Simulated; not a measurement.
# Be4Co4, PBE: a self-consistent calculation at fixed positions

Program: an electronic-structure code (development build), plane waves with its own PAW datasets. The cell is strained, with displaced atoms. It was generated, and needn't be a real material.

## Input

Lengths are in Å, energies in eV and positions fractional. Keys for the starting density, mixing and convergence are left out.

```yaml
crystal:
  lattice:
    - [2.584335, 2.573941, -2.648367]
    - [-2.632043, 2.653483, 2.680201]
    - [2.611155, -0.007937, 2.66725]
  atoms:
    - { symbol: Be, position: [0.040808, 0.031114, 0.950945] }
    - { symbol: Be, position: [0.428965, 0.433356, 0.058333] }
    - { symbol: Be, position: [0.733276, 0.231306, 0.530509] }
    - { symbol: Be, position: [0.268737, 0.830546, 0.50372] }
    - { symbol: Co, position: [0.25347, 0.259328, 0.510976], spin: 3.0 }
    - { symbol: Co, position: [0.713254, 0.67364, 0.470051], spin: -3.0 }
    - { symbol: Co, position: [0.513635, 0.007389, 0.922146], spin: 3.0 }
    - { symbol: Co, position: [0.987766, 0.559595, 0.078187], spin: -3.0 }
kpoints:
  mp_grid: { grid: [4, 4, 5], shift: [0.0, 0.5, 0.5] }
magnetization:
  spin_polarized: true
scf:
  occupations: { method: fermi_dirac }
hamiltonian:
  pseudopotentials: { kind: paw }
  xc: pbe
basis:
  ecutwfc: 420
```

## Result

- Free energy: -20874.9772 eV per cell, -2609.3722 eV per atom (its zero depends on the PAW datasets)
- Energy extrapolated to zero smearing: -20874.8840 eV per cell
- Valence electrons: 76
- k-points at the start of the run: 40
- Spin: collinear
- Total spin moment of the cell: about -2.3 μB

Electrons near each atom are the smooth valence density's integral over a sphere (radii in Å: Be 1.31, Co 1.39). The spheres may overlap, only waves up to 11 Å⁻¹ are summed, and the values aren't ionic charges. The spin moments are the program's own, from other spheres that don't overlap.

| Atom | Electrons | Spin moment, μB |
|---|---|---|
| Be 1 | 2.67 | 0.02 |
| Be 2 | 2.97 | 0.02 |
| Be 3 | 2.97 | 0.01 |
| Be 4 | 3.00 | 0.02 |
| Co 5 | 17.45 | -0.22 |
| Co 6 | 17.21 | -1.02 |
| Co 7 | 17.27 | -0.25 |
| Co 8 | 17.16 | -0.95 |

Long-wave Fourier components of the smooth valence density, as its integral over the cell times exp(-iG·r), in electrons:

| h k l | d, Å | Re | Im |
|---|---|---|---|
| 0 1 0 | 4.323 | -5.76 | 2.13 |
| 1 0 0 | 4.237 | -3.86 | 1.11 |
| 0 0 1 | 3.732 | -3.12 | -1.47 |
| 1 -1 0 | 3.727 | 1.02 | -8.88 |
| 0 1 1 | 2.837 | 12.1 | 17.4 |
| 1 0 -1 | 2.823 | 0.30 | 12.6 |
| 0 1 -1 | 2.813 | 1.40 | -7.85 |
| 1 0 1 | 2.779 | 6.02 | -8.71 |
| 1 -1 -1 | 2.666 | -37.9 | 0.54 |
| 1 1 0 | 2.613 | -41.8 | -1.75 |
| 1 -1 1 | 2.609 | -43.7 | -3.57 |
| 1 -2 0 | 2.263 | -11.7 | 10.4 |
| 2 -1 0 | 2.225 | 1.65 | -6.72 |
| 0 2 0 | 2.162 | 1.68 | -14.8 |

This state isn't known to be the ground state.
